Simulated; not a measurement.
# Ga8RuBr2, PBE: a self-consistent calculation at fixed positions

Program: an electronic-structure code (development build), plane waves with its own PAW datasets. The cell is a slab in vacuum. It was generated, and needn't be a real material.

## Input

Lengths are in Å, energies in eV and positions fractional. Keys for the starting density, mixing and convergence are left out.

```yaml
crystal:
  lattice:
    - [11.935333, 0.0, 0.0]
    - [-0.316131, 4.455853, 0.0]
    - [0.0, 0.0, 20.93813227]
  atoms:
    - { symbol: Ga, position: [0.181481, 0.508529, 0.51144573] }
    - { symbol: Ga, position: [0.124634, 0.019452, 0.40595789] }
    - { symbol: Ga, position: [0.96887, 0.53964, 0.54728777] }
    - { symbol: Ga, position: [0.921403, 0.97966, 0.45165578] }
    - { symbol: Ga, position: [0.503738, 0.535609, 0.42691126] }
    - { symbol: Ga, position: [0.579233, 0.031919, 0.52945463] }
    - { symbol: Ru, position: [0.086817, 0.023961, 0.52186194], spin: 2.0 }
    - { symbol: Br, position: [0.346145, 0.000129, 0.48179692] }
    - { symbol: Br, position: [0.806163, 0.005896, 0.59404211] }
    - { symbol: Ga, position: [0.392452, 0.540352, 0.56948658] }
    - { symbol: Ga, position: [0.753475, 0.489796, 0.48102678] }
kpoints:
  mp_grid: { grid: [2, 4, 1], shift: [0.0, 0.0, 0.0] }
magnetization:
  spin_polarized: true
scf:
  occupations: { method: fermi_dirac, width: 0.1255 }
hamiltonian:
  pseudopotentials: { kind: paw }
  xc: pbe
efield:
  axis: 3
  dipole_correction: true
  amplitude: 0.088
basis:
  ecutwfc: 420
```

## Result

- Free energy: -41705.5678 eV per cell, -3791.4153 eV per atom (its zero depends on the PAW datasets)
- Energy extrapolated to zero smearing: -41705.4019 eV per cell
- Valence electrons: 134
- k-points at the start of the run: 6
- Spin: collinear, with every site's spin moment under 0.01 μB

Electrons near each atom are the smooth valence density's integral over a sphere (radii in Å: Ga 1.40, Ru 1.40, Br 1.40). The spheres may overlap, only waves up to 11 Å⁻¹ are summed, and the values aren't ionic charges.

| Atom | Electrons |
|---|---|
| Ga 1 | 12.06 |
| Ga 2 | 11.84 |
| Ga 3 | 11.82 |
| Ga 4 | 11.88 |
| Ga 5 | 11.56 |
| Ga 6 | 11.61 |
| Ru 7 | 15.24 |
| Br 8 | 6.06 |
| Br 9 | 5.97 |
| Ga 10 | 11.62 |
| Ga 11 | 11.61 |

Long-wave Fourier components of the smooth valence density, as its integral over the cell times exp(-iG·r), in electrons:

| h k l | d, Å | Re | Im |
|---|---|---|---|
| 0 0 1 | 20.938 | -125 | -0.55 |
| 1 0 0 | 11.905 | 16.3 | -8.07 |
| 0 0 2 | 10.469 | 101 | -0.01 |
| 1 0 1 | 10.349 | -17.7 | 5.83 |
| 1 0 -1 | 10.349 | -13.2 | 8.72 |
| 1 0 2 | 7.862 | 15.4 | -3.09 |
| 1 0 -2 | 7.862 | 11.3 | -7.15 |
| 0 0 3 | 6.979 | -68.4 | 2.30 |
| 1 0 3 | 6.021 | -9.65 | 0.92 |
| 1 0 -3 | 6.021 | -12.6 | 3.56 |
| 2 0 0 | 5.953 | 18.5 | -8.43 |
| 2 0 1 | 5.726 | -24.0 | 6.27 |
| 2 0 -1 | 5.726 | -9.90 | 10.5 |
| 0 0 4 | 5.234 | 36.9 | -6.24 |

This state isn't known to be the ground state.
